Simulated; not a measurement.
# Ba2CaHO6, r2SCAN: a self-consistent calculation at fixed positions

Program: an electronic-structure code (development build), plane waves with its own PAW datasets. The cell is a slab in vacuum. It was generated, and needn't be a real material.

## Input

Lengths are in Å, energies in eV and positions fractional. Keys for the starting density, mixing and convergence are left out.

```yaml
crystal:
  lattice:
    - [5.816113, 0.0, 0.0]
    - [0.015135, -5.882012, 0.0]
    - [0.0, 0.0, 12.710296]
  atoms:
    - { symbol: Ba, position: [0.876688, 0.624252, 0.232935] }
    - { symbol: Ba, position: [0.378333, 0.107983, 0.233412] }
    - { symbol: Ca, position: [0.872363, 0.128394, 0.075366] }
    - { symbol: H, position: [0.384252, 0.609628, 0.075244] }
    - { symbol: O, position: [0.159498, 0.397258, 0.075881] }
    - { symbol: O, position: [0.883438, 0.123463, 0.249614] }
    - { symbol: O, position: [0.608405, 0.84095, 0.069675] }
    - { symbol: O, position: [0.377565, 0.618032, 0.220558] }
    - { symbol: O, position: [0.605311, 0.386979, 0.072408] }
    - { symbol: O, position: [0.157813, 0.836454, 0.078025] }
kpoints:
  mp_grid: { grid: [3, 3, 1], shift: [0.0, 0.5, 0.0] }
magnetization:
  spin_polarized: false
scf:
  occupations: { method: gaussian, width: 0.0453 }
  lower_state_search: "off"
hamiltonian:
  pseudopotentials: { kind: paw }
  xc: r2scan
basis:
  ecutwfc: 500
```

## Result

- Free energy: -17169.1419 eV per cell, -1716.9142 eV per atom (its zero depends on the PAW datasets)
- Energy extrapolated to zero smearing: -17169.1274 eV per cell
- Valence electrons: 67
- k-points at the start of the run: 5
- Spin: not polarised

Electrons near each atom are the smooth valence density's integral over a sphere (radii in Å: Ba 1.40, Ca 1.40, H 0.66, O 0.95). The spheres may overlap, only waves up to 11 Å⁻¹ are summed, and the values aren't ionic charges.

| Atom | Electrons |
|---|---|
| Ba 1 | 7.32 |
| Ba 2 | 7.32 |
| Ca 3 | 8.74 |
| H 4 | 0.32 |
| O 5 | 5.35 |
| O 6 | 5.54 |
| O 7 | 5.35 |
| O 8 | 5.38 |
| O 9 | 5.38 |
| O 10 | 5.33 |

Long-wave Fourier components of the smooth valence density, as its integral over the cell times exp(-iG·r), in electrons:

| h k l | d, Å | Re | Im |
|---|---|---|---|
| 0 0 1 | 12.710 | 33.9 | -45.6 |
| 0 0 2 | 6.355 | -6.89 | -31.1 |
| 0 1 0 | 5.882 | 2.64 | -2.57 |
| 1 0 0 | 5.816 | 2.53 | 2.88 |
| 0 1 1 | 5.338 | -0.11 | -3.13 |
| 0 1 -1 | 5.338 | 2.23 | -0.05 |
| 1 0 1 | 5.289 | 2.17 | 0.18 |
| 1 0 -1 | 5.289 | -0.13 | 3.48 |
| 0 1 2 | 4.317 | -0.30 | -1.50 |
| 0 1 -2 | 4.317 | 1.09 | -1.07 |
| 1 0 2 | 4.290 | 0.64 | 0.96 |
| 1 0 -2 | 4.290 | -0.28 | 2.23 |
| 0 0 3 | 4.237 | -1.43 | -7.50 |
| 1 1 0 | 4.141 | 8.14 | 0.11 |

This state isn't known to be the ground state.
